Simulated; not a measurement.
# O6Ta, PBE: a self-consistent calculation at fixed positions

Program: an electronic-structure code (development build), plane waves with its own PAW datasets. The system is an isolated atom, molecule or cluster in a periodic box.

## Input

Lengths are in Å, energies in eV and positions fractional. Keys for the starting density, mixing and convergence are left out.

```yaml
crystal:
  lattice:
    - [12.080377, 0.0, 0.0]
    - [0.0, 12.135052, 0.0]
    - [0.0, 0.0, 12.313681]
  atoms:
    - { symbol: O, position: [0.373403142, 0.37172076, 0.485728746] }
    - { symbol: O, position: [0.399604907, 0.596783515, 0.455102173] }
    - { symbol: O, position: [0.513729633, 0.62827924, 0.633671609] }
    - { symbol: O, position: [0.626596858, 0.62788271, 0.460691098] }
    - { symbol: Ta, position: [0.516447992, 0.504860862, 0.479221154] }
    - { symbol: O, position: [0.557040835, 0.406476542, 0.591746852] }
    - { symbol: O, position: [0.550816385, 0.397248087, 0.366328391] }
kpoints:
  mp_grid: { grid: [1, 1, 1], shift: [0.0, 0.0, 0.0] }
magnetization:
  spin_polarized: false
scf:
  occupations: { method: fermi_dirac }
  lower_state_search: "off"
hamiltonian:
  pseudopotentials: { kind: paw }
  xc: pbe
basis:
  ecutwfc: 420
```

## Result

- Free energy: -13318.0874 eV per cell, -1902.5839 eV per atom (its zero depends on the PAW datasets)
- Energy extrapolated to zero smearing: -13317.7134 eV per cell
- Valence electrons: 49
- k-points at the start of the run: 1
- Spin: not polarised

Electrons near each atom are the smooth valence density's integral over a sphere (radii in Å: O 0.95, Ta 1.40). The spheres may overlap, only waves up to 11 Å⁻¹ are summed, and the values aren't ionic charges.

| Atom | Electrons |
|---|---|
| O 1 | 5.12 |
| O 2 | 5.48 |
| O 3 | 5.11 |
| O 4 | 5.31 |
| Ta 5 | 11.95 |
| O 6 | 5.40 |
| O 7 | 5.36 |

Long-wave Fourier components of the smooth valence density, as its integral over the cell times exp(-iG·r), in electrons:

| h k l | d, Å | Re | Im |
|---|---|---|---|
| 0 0 1 | 12.314 | -42.1 | -1.98 |
| 0 1 0 | 12.135 | -38.7 | 1.15 |
| 1 0 0 | 12.080 | -42.1 | 2.20 |
| 0 1 1 | 8.643 | 31.2 | 0.76 |
| 0 1 -1 | 8.643 | 35.9 | -3.20 |
| 1 0 1 | 8.623 | 35.5 | -0.03 |
| 1 0 -1 | 8.623 | 36.1 | -2.01 |
| 1 1 0 | 8.561 | 31.5 | -2.66 |
| 1 -1 0 | 8.561 | 35.8 | -1.05 |
| 1 1 1 | 7.029 | -23.5 | 0.52 |
| 1 1 -1 | 7.029 | -29.3 | 3.08 |
| 1 -1 1 | 7.029 | -33.7 | -1.13 |
| 1 -1 -1 | 7.029 | -29.1 | 1.34 |
| 0 0 2 | 6.157 | 26.2 | 4.27 |

This state isn't known to be the ground state.
